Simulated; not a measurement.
# C4O4, r2SCAN: a self-consistent calculation at fixed positions

Program: an electronic-structure code (development build), plane waves with its own PAW datasets. The cell is strained, with displaced atoms. It was generated, and needn't be a real material.

## Input

Lengths are in Å, energies in eV and positions fractional. Keys for the starting density, mixing and convergence are left out.

```yaml
crystal:
  lattice:
    - [5.61098157, 0.13826285, -0.0949456]
    - [0.13826285, 5.80165816, -0.1193803]
    - [-0.0949456, -0.1193803, 5.85545541]
  atoms:
    - { symbol: C, position: [0.95830295, 0.953826, 0.96744628] }
    - { symbol: C, position: [0.53328051, 0.03558318, 0.44884818] }
    - { symbol: C, position: [0.46822962, 0.54306381, 0.04788347] }
    - { symbol: C, position: [0.04400051, 0.44782123, 0.52555022] }
    - { symbol: O, position: [0.05475753, 0.06959112, 0.06029916] }
    - { symbol: O, position: [0.42882833, 0.93696421, 0.54823259] }
    - { symbol: O, position: [0.58262879, 0.43289879, 0.92483638] }
    - { symbol: O, position: [0.9217819, 0.57476411, 0.4492376] }
kpoints:
  mp_grid: { grid: [3, 3, 3], shift: [0.0, 0.0, 0.0] }
magnetization:
  spin_polarized: false
scf:
  occupations: { method: gaussian, width: 0.2377 }
  lower_state_search: "off"
hamiltonian:
  pseudopotentials: { kind: paw }
  xc: r2scan
basis:
  ecutwfc: 500
```

## Result

- Free energy: -3271.8322 eV per cell, -408.9790 eV per atom (its zero depends on the PAW datasets)
- Energy extrapolated to zero smearing: -3271.8322 eV per cell
- Valence electrons: 40
- k-points at the start of the run: 14
- Spin: not polarised

Electrons near each atom are the smooth valence density's integral over a sphere (radii in Å: C 1.06, O 0.95). The spheres may overlap, only waves up to 11 Å⁻¹ are summed, and the values aren't ionic charges.

| Atom | Electrons |
|---|---|
| C 1 | 5.46 |
| C 2 | 5.24 |
| C 3 | 4.69 |
| C 4 | 5.02 |
| O 5 | 6.26 |
| O 6 | 6.19 |
| O 7 | 6.00 |
| O 8 | 6.11 |

Long-wave Fourier components of the smooth valence density, as its integral over the cell times exp(-iG·r), in electrons:

| h k l | d, Å | Re | Im |
|---|---|---|---|
| 0 0 1 | 5.849 | -0.50 | -0.44 |
| 0 1 0 | 5.793 | 0.25 | 0.06 |
| 1 0 0 | 5.604 | 0.19 | 1.10 |
| 0 1 -1 | 4.200 | -0.19 | -3.73 |
| 1 1 0 | 4.127 | -0.01 | -5.38 |
| 1 0 -1 | 4.112 | 1.05 | 4.54 |
| 0 1 1 | 4.037 | 0.35 | -5.54 |
| 1 0 1 | 3.984 | 0.28 | -2.73 |
| 1 -1 0 | 3.936 | 0.31 | -5.04 |
| 1 1 -1 | 3.457 | 23.6 | -1.10 |
| 1 1 1 | 3.293 | 22.9 | 1.53 |
| 1 -1 1 | 3.272 | 22.8 | -0.02 |
| 1 -1 -1 | 3.258 | 20.9 | 1.03 |
| 0 0 2 | 2.925 | 19.8 | 0.91 |

This state isn't known to be the ground state.
